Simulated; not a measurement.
# Se8Ga5Tl, PBE: a self-consistent calculation at fixed positions

Program: an electronic-structure code (development build), plane waves with its own PAW datasets. The cell is a known structure type with other elements put in, then strained and with its atoms displaced. It was generated, and needn't be a real material.

## Input

Lengths are in Å, energies in eV and positions fractional. Keys for the starting density, mixing and convergence are left out.

```yaml
crystal:
  lattice:
    - [-0.050974, 3.635777, -0.003414]
    - [9.439084, -1.950485, -0.108577]
    - [2.386628, -0.023965, -9.236837]
  atoms:
    - { symbol: Se, position: [0.985699, 0.859352, 0.646949] }
    - { symbol: Se, position: [0.112756, 0.143577, 0.356548] }
    - { symbol: Ga, position: [0.803311, 0.583371, 0.826593] }
    - { symbol: Ga, position: [0.226282, 0.422102, 0.150592] }
    - { symbol: Se, position: [0.641897, 0.332423, 0.014779] }
    - { symbol: Se, position: [0.360565, 0.667657, 0.991497] }
    - { symbol: Ga, position: [0.180761, 0.309415, 0.513814] }
    - { symbol: Ga, position: [0.849243, 0.696674, 0.483094] }
    - { symbol: Se, position: [0.567171, 0.155305, 0.692643] }
    - { symbol: Se, position: [0.407746, 0.821276, 0.326475] }
    - { symbol: Se, position: [0.321954, 0.520172, 0.654433] }
    - { symbol: Se, position: [0.697872, 0.486871, 0.325653] }
    - { symbol: Ga, position: [0.558141, 0.990485, 0.497478] }
    - { symbol: Tl, position: [0.031864, 0.020819, 0.000412] }
kpoints:
  mp_grid: { grid: [5, 2, 2], shift: [0.0, 0.5, 0.0] }
magnetization:
  spin_polarized: false
scf:
  occupations: { method: fermi_dirac, width: 0.0104 }
  lower_state_search: "off"
hamiltonian:
  pseudopotentials: { kind: paw }
  xc: pbe
basis:
  ecutwfc: 420
```

## Result

- Free energy: -74116.4844 eV per cell, -5294.0346 eV per atom (its zero depends on the PAW datasets)
- Energy extrapolated to zero smearing: -74116.4830 eV per cell
- Valence electrons: 206
- k-points at the start of the run: 10
- Spin: not polarised

Electrons near each atom are the smooth valence density's integral over a sphere (radii in Å: Se 1.40, Ga 1.40, Tl 1.40). The spheres may overlap, only waves up to 11 Å⁻¹ are summed, and the values aren't ionic charges.

| Atom | Electrons |
|---|---|
| Se 1 | 15.19 |
| Se 2 | 15.16 |
| Ga 3 | 11.96 |
| Ga 4 | 12.13 |
| Se 5 | 15.08 |
| Se 6 | 15.01 |
| Ga 7 | 11.94 |
| Ga 8 | 12.14 |
| Se 9 | 14.99 |
| Se 10 | 15.13 |
| Se 11 | 15.08 |
| Se 12 | 15.04 |
| Ga 13 | 12.26 |
| Tl 14 | 11.12 |

Long-wave Fourier components of the smooth valence density, as its integral over the cell times exp(-iG·r), in electrons:

| h k l | d, Å | Re | Im |
|---|---|---|---|
| 0 0 1 | 9.208 | -28.3 | -0.16 |
| 0 1 0 | 9.084 | -17.1 | 1.33 |
| 0 1 1 | 7.525 | -27.4 | -1.96 |
| 0 1 -1 | 5.758 | -13.0 | -7.38 |
| 0 1 2 | 4.623 | -3.61 | 2.53 |
| 0 0 2 | 4.604 | 21.4 | -1.01 |
| 0 2 1 | 4.576 | 23.8 | -0.71 |
| 0 2 0 | 4.542 | 8.24 | -3.97 |
| 0 2 2 | 3.762 | 7.74 | -1.46 |
| 0 1 -2 | 3.732 | 16.9 | -3.72 |
| 0 2 -1 | 3.707 | -16.8 | -4.58 |
| 1 -1 0 | 3.583 | 14.5 | -4.44 |
| 1 0 0 | 3.545 | -11.1 | -7.12 |
| 1 -1 -1 | 3.396 | -21.7 | 2.40 |

This state isn't known to be the ground state.
